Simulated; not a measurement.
# K2CdO2Se, r2SCAN: a self-consistent calculation at fixed positions

Program: an electronic-structure code (development build), plane waves with its own PAW datasets. The cell is a crystal's, with a point defect. It was generated, and needn't be a real material.

## Input

Lengths are in Å, energies in eV and positions fractional. Keys for the starting density, mixing and convergence are left out.

```yaml
crystal:
  lattice:
    - [0.003969, 4.174584, 0.00457]
    - [4.159409, 0.003969, 0.017588]
    - [2.050615, 2.081203, -7.406056]
  atoms:
    - { symbol: K, position: [0.330355, 0.328196, 0.363665] }
    - { symbol: K, position: [0.668911, 0.693891, 0.694767] }
    - { symbol: Cd, position: [0.016493, 0.994046, 0.034473] }
    - { symbol: O, position: [0.145003, 0.157588, 0.721563] }
    - { symbol: O, position: [0.847567, 0.923937, 0.284841] }
    - { symbol: Se, position: [0.516819, 0.987529, 0.068476] }
kpoints:
  mp_grid: { grid: [5, 5, 3], shift: [0.0, 0.5, 0.0] }
magnetization:
  spin_polarized: false
scf:
  occupations: { method: fermi_dirac }
  lower_state_search: "off"
hamiltonian:
  pseudopotentials: { kind: paw }
  xc: r2scan
total_charge: 1
basis:
  ecutwfc: 500
```

## Result

- Free energy: -17969.4752 eV per cell, -2994.9125 eV per atom (its zero depends on the PAW datasets)
- Energy extrapolated to zero smearing: -17969.4053 eV per cell
- Valence electrons: 65
- k-points at the start of the run: 38
- Spin: not polarised

Electrons near each atom are the smooth valence density's integral over a sphere (radii in Å: K 1.40, Cd 1.40, O 0.95, Se 1.40). The spheres may overlap, only waves up to 11 Å⁻¹ are summed, and the values aren't ionic charges.

| Atom | Electrons |
|---|---|
| K 1 | 7.85 |
| K 2 | 7.79 |
| Cd 3 | 19.70 |
| O 4 | 5.35 |
| O 5 | 5.52 |
| Se 6 | 15.73 |

Long-wave Fourier components of the smooth valence density, as its integral over the cell times exp(-iG·r), in electrons:

| h k l | d, Å | Re | Im |
|---|---|---|---|
| 0 0 1 | 7.417 | 21.3 | -8.58 |
| 1 0 0 | 4.021 | 2.90 | -0.15 |
| 1 0 1 | 4.016 | 4.52 | 2.80 |
| 0 1 0 | 4.014 | 30.5 | -0.05 |
| 0 1 1 | 3.996 | 25.2 | -6.72 |
| 0 0 2 | 3.708 | 6.80 | -13.1 |
| 0 1 -1 | 3.196 | 26.7 | 11.9 |
| 1 0 -1 | 3.193 | 5.07 | -0.46 |
| 1 0 2 | 3.186 | 7.35 | -1.38 |
| 0 1 2 | 3.170 | 22.0 | -15.2 |
| 1 1 1 | 2.949 | 21.1 | -3.59 |
| 1 -1 0 | 2.944 | 20.7 | 3.18 |
| 1 1 0 | 2.748 | -3.97 | 0.02 |
| 1 -1 1 | 2.740 | -1.86 | 2.05 |

This state isn't known to be the ground state.
